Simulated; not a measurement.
# CdI2, r2SCAN: a self-consistent calculation at fixed positions

Program: an electronic-structure code (development build), plane waves with its own PAW datasets. The cell is a known structure type with other elements put in, at an estimated volume. It was generated, and needn't be a real material.

## Input

Lengths are in Å, energies in eV and positions fractional. Keys for the starting density, mixing and convergence are left out.

```yaml
crystal:
  lattice:
    - [0.0, 3.64253, 3.64253]
    - [3.64253, 0.0, 3.64253]
    - [3.64253, 3.64253, 0.0]
  atoms:
    - { symbol: Cd, position: [0.0, 0.0, 0.0] }
    - { symbol: I, position: [0.25, 0.25, 0.25] }
    - { symbol: I, position: [0.75, 0.75, 0.75] }
kpoints:
  mp_grid: { grid: [4, 4, 4], shift: [0.0, 0.0, 0.0] }
magnetization:
  spin_polarized: false
scf:
  occupations: { method: gaussian, width: 0.0698 }
  lower_state_search: "off"
hamiltonian:
  pseudopotentials: { kind: paw }
  xc: r2scan
basis:
  ecutwfc: 500
```

## Result

- Free energy: -23324.8917 eV per cell, -7774.9639 eV per atom (its zero depends on the PAW datasets)
- Energy extrapolated to zero smearing: -23324.8907 eV per cell
- Valence electrons: 54
- k-points at the start of the run: 8
- Spin: not polarised

Electrons near each atom are the smooth valence density's integral over a sphere (radii in Å: Cd 1.40, I 1.40). The spheres may overlap, only waves up to 11 Å⁻¹ are summed, and the values aren't ionic charges.

| Atom | Electrons |
|---|---|
| Cd 1 | 18.41 |
| I 2 | 15.17 |
| I 3 | 15.17 |

Long-wave Fourier components of the smooth valence density, as the integral over the cell of the density times exp(-iG·r), in electrons:

| h k l | d, Å | Re | Im |
|---|---|---|---|
| 0 0 1 | 4.206 | 15.9 | 0.00 |
| 0 1 0 | 4.206 | 15.9 | 0.00 |
| 1 0 0 | 4.206 | 15.9 | 0.00 |
| 1 1 1 | 4.206 | 15.9 | 0.00 |
| 0 1 1 | 3.643 | -8.56 | 0.00 |
| 1 0 1 | 3.643 | -8.56 | 0.00 |
| 1 1 0 | 3.643 | -8.56 | 0.00 |
| 0 1 -1 | 2.576 | 29.5 | 0.00 |
| 1 0 -1 | 2.576 | 29.5 | 0.00 |
| 1 1 2 | 2.576 | 29.5 | 0.00 |
| 1 2 1 | 2.576 | 29.5 | 0.00 |
| 1 -1 0 | 2.576 | 29.5 | 0.00 |
| 2 1 1 | 2.576 | 29.5 | 0.00 |
| 0 1 2 | 2.196 | 10.3 | 0.00 |

This state isn't known to be the ground state.
